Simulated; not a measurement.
# Ni2Na2F6, a composed functional: a self-consistent calculation at fixed positions

Program: an electronic-structure code (development build), plane waves with its own PAW datasets. The cell is strained, with displaced atoms. It was generated, and needn't be a real material.

## Input

Lengths are in Å, energies in eV and positions fractional. Keys for the starting density, mixing and convergence are left out.

```yaml
crystal:
  lattice:
    - [2.950183, -0.044356, -0.018471]
    - [1.548692, -4.870598, -0.051022]
    - [0.045082, -0.061464, -7.243981]
  atoms:
    - { symbol: Ni, position: [0.024743, 0.971186, 0.01963] }
    - { symbol: Ni, position: [0.020492, 0.001888, 0.513006] }
    - { symbol: Na, position: [0.293241, 0.491163, 0.733099] }
    - { symbol: Na, position: [0.718093, 0.493779, 0.257737] }
    - { symbol: F, position: [0.961461, 0.132928, 0.745159] }
    - { symbol: F, position: [0.157359, 0.838715, 0.22949] }
    - { symbol: F, position: [0.568829, 0.783639, 0.943657] }
    - { symbol: F, position: [0.341663, 0.26369, 0.467235] }
    - { symbol: F, position: [0.423692, 0.226485, 0.06062] }
    - { symbol: F, position: [0.635843, 0.753164, 0.565852] }
kpoints:
  mp_grid: { grid: [6, 4, 3], shift: [0.0, 0.0, 0.0] }
magnetization:
  spin_polarized: false
scf:
  occupations: { method: gaussian, width: 0.021 }
  lower_state_search: "off"
hamiltonian:
  pseudopotentials: { kind: paw }
  xc: { exchange: r2scan, correlation: pbe }
basis:
  ecutwfc: 500
```

## Result

- Free energy: -19527.7967 eV per cell, -1952.7797 eV per atom (its zero depends on the PAW datasets)
- Energy extrapolated to zero smearing: -19527.7941 eV per cell
- Valence electrons: 96
- k-points at the start of the run: 38
- Spin: not polarised

Electrons near each atom are the smooth valence density's integral over a sphere (radii in Å: Ni 1.38, Na 1.40, F 0.96). The spheres may overlap, only waves up to 11 Å⁻¹ are summed, and the values aren't ionic charges.

| Atom | Electrons |
|---|---|
| Ni 1 | 19.47 |
| Ni 2 | 18.24 |
| Na 3 | 8.45 |
| Na 4 | 8.52 |
| F 5 | 6.81 |
| F 6 | 6.91 |
| F 7 | 6.89 |
| F 8 | 6.80 |
| F 9 | 6.81 |
| F 10 | 6.81 |

Long-wave Fourier components of the smooth valence density, as the integral over the cell of the density times exp(-iG·r), in electrons:

| h k l | d, Å | Re | Im |
|---|---|---|---|
| 0 0 1 | 7.243 | -0.92 | 0.51 |
| 0 1 0 | 4.846 | 25.5 | 2.50 |
| 0 1 1 | 4.059 | 5.74 | 4.72 |
| 0 1 -1 | 3.997 | 1.40 | 3.43 |
| 0 0 2 | 3.621 | 21.0 | -10.9 |
| 0 1 2 | 2.925 | 34.0 | -4.41 |
| 0 1 -2 | 2.878 | 32.8 | 6.81 |
| 1 1 0 | 2.845 | 24.2 | -4.41 |
| 1 0 0 | 2.798 | 14.9 | -7.44 |
| 1 1 1 | 2.663 | -1.95 | -0.42 |
| 1 1 -1 | 2.633 | 6.36 | 3.99 |
| 1 0 1 | 2.616 | 0.16 | 0.43 |
| 1 0 -1 | 2.604 | -5.03 | -0.59 |
| 0 2 0 | 2.423 | 14.2 | 6.26 |

This state isn't known to be the ground state. Spin polarisation was switched off, and a magnetic state may lie much lower.
